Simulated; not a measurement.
# SiBaFe2O5, RPBE +U: a self-consistent calculation at fixed positions

Program: an electronic-structure code (development build), plane waves with its own PAW datasets. The cell is a known structure type with other elements put in, then strained and with its atoms displaced. It was generated, and needn't be a real material.

## Input

Lengths are in Å, energies in eV and positions fractional. Keys for the starting density, mixing and convergence are left out.

```yaml
crystal:
  lattice:
    - [3.825947, -0.062598, -0.004764]
    - [-0.062282, 3.835213, -0.159368]
    - [-0.009163, -0.308079, 7.549793]
  atoms:
    - { symbol: Si, position: [0.975697, 0.934229, 0.483478] }
    - { symbol: Ba, position: [0.980432, 0.968366, 0.980098] }
    - { symbol: Fe, position: [0.559956, 0.52927, 0.292247] }
    - { symbol: Fe, position: [0.521883, 0.507119, 0.722362] }
    - { symbol: O, position: [0.551962, 0.506262, 0.016175] }
    - { symbol: O, position: [0.527501, 0.041303, 0.300983] }
    - { symbol: O, position: [0.49108, 0.968252, 0.686063] }
    - { symbol: O, position: [0.997513, 0.552179, 0.345142] }
    - { symbol: O, position: [0.997494, 0.487111, 0.643236] }
kpoints:
  mp_grid: { grid: [5, 5, 3], shift: [0.5, 0.5, 0.0] }
magnetization:
  spin_polarized: false
scf:
  occupations: { method: fermi_dirac, width: 0.1088 }
  lower_state_search: "off"
hamiltonian:
  pseudopotentials: { kind: paw }
  xc: rpbe
  hubbard:
    projectors: all-electron-ortho-atomic
    sites: [{ species: Fe, l: d, u_eff: 5.94 }]
basis:
  ecutwfc: 420
```

## Result

- Free energy: -18404.6887 eV per cell, -2044.9654 eV per atom (its zero depends on the PAW datasets)
- Energy extrapolated to zero smearing: -18404.6457 eV per cell
- Valence electrons: 76
- k-points at the start of the run: 38
- Spin: not polarised

Electrons near each atom are the smooth valence density's integral over a sphere (radii in Å: Si 1.40, Ba 1.40, Fe 1.40, O 0.95). The spheres may overlap, only waves up to 11 Å⁻¹ are summed, and the values aren't ionic charges.

| Atom | Electrons |
|---|---|
| Si 1 | 3.53 |
| Ba 2 | 7.46 |
| Fe 3 | 16.68 |
| Fe 4 | 16.17 |
| O 5 | 5.65 |
| O 6 | 5.65 |
| O 7 | 5.65 |
| O 8 | 5.87 |
| O 9 | 5.64 |

Eigenvalues of the Hubbard occupation matrices (for one spin):

- Fe 3 3d: 0.13 0.21 0.95 0.97 0.98
- Fe 4 3d: 0.10 0.21 0.96 0.98 0.98

Long-wave Fourier components of the smooth valence density, as its integral over the cell times exp(-iG·r), in electrons:

| h k l | d, Å | Re | Im |
|---|---|---|---|
| 0 0 1 | 7.530 | -6.54 | -0.01 |
| 1 0 0 | 3.824 | -22.7 | 9.71 |
| 0 1 0 | 3.824 | -23.9 | 5.65 |
| 0 0 2 | 3.765 | -22.1 | 1.80 |
| 0 1 -1 | 3.529 | 4.53 | -1.20 |
| 1 0 -1 | 3.416 | -2.85 | 0.42 |
| 1 0 1 | 3.404 | 4.81 | 0.02 |
| 0 1 1 | 3.302 | 6.47 | -0.31 |
| 0 1 -2 | 2.801 | 16.6 | -1.18 |
| 1 -1 0 | 2.749 | 12.3 | -5.63 |
| 1 0 -2 | 2.689 | 23.5 | -4.11 |
| 1 0 2 | 2.677 | 19.6 | -3.02 |
| 1 1 0 | 2.661 | 10.4 | -6.31 |
| 1 -1 1 | 2.631 | 5.77 | 0.36 |

This state isn't known to be the ground state.
